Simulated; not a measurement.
# Ce2Cr2Ge6, PBE: a self-consistent calculation at fixed positions

Program: an electronic-structure code (development build), plane waves with its own PAW datasets. The cell is strained, with displaced atoms. It was generated, and needn't be a real material.

## Input

Lengths are in Å, energies in eV and positions fractional. Keys for the starting density, mixing and convergence are left out.

```yaml
crystal:
  lattice:
    - [5.963953, 0.003681, -0.009518]
    - [-2.978789, 5.326318, -0.088387]
    - [-0.008856, -0.100074, 5.502935]
  atoms:
    - { symbol: Ce, position: [0.360736, 0.645278, 0.763447] }
    - { symbol: Ce, position: [0.701829, 0.326704, 0.302307] }
    - { symbol: Cr, position: [0.049077, 0.033839, 0.941877] }
    - { symbol: Cr, position: [0.968862, 0.00836, 0.48624] }
    - { symbol: Ge, position: [0.164504, 0.353585, 0.249362] }
    - { symbol: Ge, position: [0.790589, 0.200893, 0.72789] }
    - { symbol: Ge, position: [0.598402, 0.808255, 0.172133] }
    - { symbol: Ge, position: [0.759334, 0.579996, 0.763865] }
    - { symbol: Ge, position: [0.179681, 0.835963, 0.218321] }
    - { symbol: Ge, position: [0.390532, 0.183518, 0.728093] }
kpoints:
  mp_grid: { grid: [4, 4, 3], shift: [0.5, 0.0, 0.5] }
magnetization:
  spin_polarized: false
scf:
  occupations: { method: fermi_dirac }
  lower_state_search: "off"
hamiltonian:
  pseudopotentials: { kind: paw }
  xc: pbe
basis:
  ecutwfc: 420
```

## Result

- Free energy: -45676.6952 eV per cell, -4567.6695 eV per atom (its zero depends on the PAW datasets)
- Energy extrapolated to zero smearing: -45676.4973 eV per cell
- Valence electrons: 136
- k-points at the start of the run: 24
- Spin: not polarised

Electrons near each atom are the smooth valence density's integral over a sphere (radii in Å: Ce 1.40, Cr 1.40, Ge 1.40). The spheres may overlap, only waves up to 11 Å⁻¹ are summed, and the values aren't ionic charges.

| Atom | Electrons |
|---|---|
| Ce 1 | 9.61 |
| Ce 2 | 9.58 |
| Cr 3 | 13.97 |
| Cr 4 | 13.76 |
| Ge 5 | 13.27 |
| Ge 6 | 13.55 |
| Ge 7 | 13.21 |
| Ge 8 | 13.42 |
| Ge 9 | 13.18 |
| Ge 10 | 13.60 |

Long-wave Fourier components of the smooth valence density, as its integral over the cell times exp(-iG·r), in electrons:

| h k l | d, Å | Re | Im |
|---|---|---|---|
| 0 0 1 | 5.500 | 3.07 | 5.18 |
| 0 1 0 | 5.326 | 16.1 | -8.84 |
| 1 0 0 | 5.206 | 11.4 | 2.08 |
| 1 -1 0 | 5.201 | 15.0 | 0.90 |
| 0 1 -1 | 3.896 | -13.9 | 13.3 |
| 1 0 -1 | 3.820 | 12.7 | 0.57 |
| 1 -1 1 | 3.807 | 17.5 | 5.29 |
| 0 1 1 | 3.760 | 15.5 | 8.13 |
| 1 -1 -1 | 3.752 | -12.7 | -2.41 |
| 1 0 1 | 3.744 | -19.0 | -13.1 |
| 1 1 0 | 3.052 | 14.7 | -13.2 |
| 1 -2 0 | 3.049 | 12.0 | -2.55 |
| 2 -1 0 | 2.982 | 11.5 | -4.73 |
| 0 0 2 | 2.750 | -40.9 | -4.12 |

This state isn't known to be the ground state.
